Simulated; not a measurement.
# RhB2, PBE with spin-orbit coupling: a self-consistent calculation at fixed positions

Program: an electronic-structure code (development build), plane waves with its own PAW datasets. The cell is a known structure type with other elements put in, at an estimated volume. It was generated, and needn't be a real material.

## Input

Lengths are in Å, energies in eV and positions fractional. Keys for the starting density, mixing and convergence are left out.

```yaml
crystal:
  lattice:
    - [2.96112286, 0.0, 0.0]
    - [-1.48056143, 2.56440865, 0.0]
    - [0.0, 0.0, 3.38153528]
  atoms:
    - { symbol: Rh, position: [0.0, 0.0, 0.0], spin: 1, spin_axis: [0.0, 0.0, 1.0] }
    - { symbol: B, position: [0.3333, 0.6667, 0.5] }
    - { symbol: B, position: [0.6666, 0.3333, 0.5] }
kpoints:
  mp_grid: { grid: [7, 7, 5], shift: [0.0, 0.0, 0.5] }
magnetization:
  noncollinear: true
  spin_orbit: true
scf:
  occupations: { method: fermi_dirac, width: 0.0437 }
hamiltonian:
  pseudopotentials: { kind: paw_fr }
  xc: pbe
basis:
  ecutwfc: 420
```

## Result

- Free energy: -6715.9788 eV per cell, -2238.6596 eV per atom (its zero depends on the PAW datasets)
- Energy extrapolated to zero smearing: -6715.9708 eV per cell
- Valence electrons: 23
- k-points at the start of the run: 84
- Spin: spinor wavefunctions, with every site's spin moment under 0.01 μB

Electrons near each atom are the smooth valence density's integral over a sphere (radii in Å: Rh 1.40, B 1.15). The spheres may overlap, only waves up to 11 Å⁻¹ are summed, and the values aren't ionic charges.

| Atom | Electrons |
|---|---|
| Rh 1 | 16.51 |
| B 2 | 3.43 |
| B 3 | 3.43 |

Long-wave Fourier components of the smooth valence density, as its integral over the cell times exp(-iG·r), in electrons:

| h k l | d, Å | Re | Im |
|---|---|---|---|
| 0 0 1 | 3.381 | 8.42 | 0.00 |
| 0 1 0 | 2.564 | 8.16 | 0.00 |
| 1 0 0 | 2.564 | 8.16 | 0.00 |
| 1 -1 0 | 2.564 | 8.16 | 0.00 |
| 0 1 1 | 2.043 | 7.46 | 0.00 |
| 0 1 -1 | 2.043 | 7.46 | 0.00 |
| 1 0 1 | 2.043 | 7.46 | 0.00 |
| 1 0 -1 | 2.043 | 7.46 | 0.00 |
| 1 -1 1 | 2.043 | 7.46 | 0.00 |
| 1 -1 -1 | 2.043 | 7.46 | 0.00 |
| 0 0 2 | 1.691 | 5.63 | 0.00 |
| 1 1 0 | 1.481 | 3.68 | 0.00 |
| 1 -2 0 | 1.481 | 3.68 | 0.00 |
| 2 -1 0 | 1.481 | 3.68 | 0.00 |

This state isn't known to be the ground state.
